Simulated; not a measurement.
# Al2Mn2V2F8, PBE: a self-consistent calculation at fixed positions

Program: an electronic-structure code (development build), plane waves with its own PAW datasets. The cell is a known structure type with other elements put in, at an estimated volume. It was generated, and needn't be a real material.

## Input

Lengths are in Å, energies in eV and positions fractional. Keys for the starting density, mixing and convergence are left out.

```yaml
crystal:
  lattice:
    - [3.096839, 4.712953, 0.0]
    - [3.096839, -4.712953, 0.0]
    - [0.0, 0.0, -6.860459]
  atoms:
    - { symbol: Al, position: [0.3223, 0.6777, 0.25] }
    - { symbol: Al, position: [0.6777, 0.3223, 0.75] }
    - { symbol: Mn, position: [0.0, 0.0, 0.5] }
    - { symbol: Mn, position: [0.0, 0.0, 0.0] }
    - { symbol: V, position: [0.64184, 0.35816, 0.25] }
    - { symbol: V, position: [0.35816, 0.64184, 0.75] }
    - { symbol: F, position: [0.7221, 0.7725, 0.75] }
    - { symbol: F, position: [0.2779, 0.2275, 0.25] }
    - { symbol: F, position: [0.7725, 0.7221, 0.25] }
    - { symbol: F, position: [0.2275, 0.2779, 0.75] }
    - { symbol: F, position: [0.2438, 0.7562, 0.5375] }
    - { symbol: F, position: [0.7562, 0.2438, 0.0375] }
    - { symbol: F, position: [0.7562, 0.2438, 0.4625] }
    - { symbol: F, position: [0.2438, 0.7562, 0.9625] }
kpoints:
  mp_grid: { grid: [4, 4, 3], shift: [0.0, 0.0, 0.5] }
magnetization:
  spin_polarized: false
scf:
  occupations: { method: fermi_dirac }
  lower_state_search: "off"
hamiltonian:
  pseudopotentials: { kind: paw }
  xc: pbe
basis:
  ecutwfc: 420
```

## Result

- Free energy: -21153.3054 eV per cell, -1510.9504 eV per atom (its zero depends on the PAW datasets)
- Energy extrapolated to zero smearing: -21152.8089 eV per cell
- Valence electrons: 118
- k-points at the start of the run: 14
- Spin: not polarised

Electrons near each atom are the smooth valence density's integral over a sphere (radii in Å: Al 1.40, Mn 1.40, V 1.40, F 0.96). The spheres may overlap, only waves up to 11 Å⁻¹ are summed, and the values aren't ionic charges.

| Atom | Electrons |
|---|---|
| Al 1 | 1.86 |
| Al 2 | 1.86 |
| Mn 3 | 13.93 |
| Mn 4 | 13.93 |
| V 5 | 13.26 |
| V 6 | 13.26 |
| F 7 | 6.71 |
| F 8 | 6.71 |
| F 9 | 6.71 |
| F 10 | 6.71 |
| F 11 | 6.76 |
| F 12 | 6.76 |
| F 13 | 6.76 |
| F 14 | 6.76 |

Long-wave Fourier components of the smooth valence density, as its integral over the cell times exp(-iG·r), in electrons:

| h k l | d, Å | Re | Im |
|---|---|---|---|
| 0 1 0 | 5.176 | 11.5 | 0.00 |
| 1 0 0 | 5.176 | 11.5 | 0.00 |
| 1 -1 0 | 4.713 | 18.0 | 0.00 |
| 0 1 1 | 4.132 | -19.1 | 0.00 |
| 0 1 -1 | 4.132 | 19.1 | 0.00 |
| 1 0 1 | 4.132 | 19.1 | 0.00 |
| 1 0 -1 | 4.132 | -19.1 | 0.00 |
| 1 -1 1 | 3.885 | -24.3 | 0.00 |
| 1 -1 -1 | 3.885 | 24.3 | 0.00 |
| 0 0 2 | 3.430 | 0.23 | 0.00 |
| 1 1 0 | 3.097 | 39.2 | 0.00 |
| 0 1 2 | 2.859 | 31.9 | 0.00 |
| 0 1 -2 | 2.859 | 31.9 | 0.00 |
| 1 0 2 | 2.859 | 31.9 | 0.00 |

This state isn't known to be the ground state.
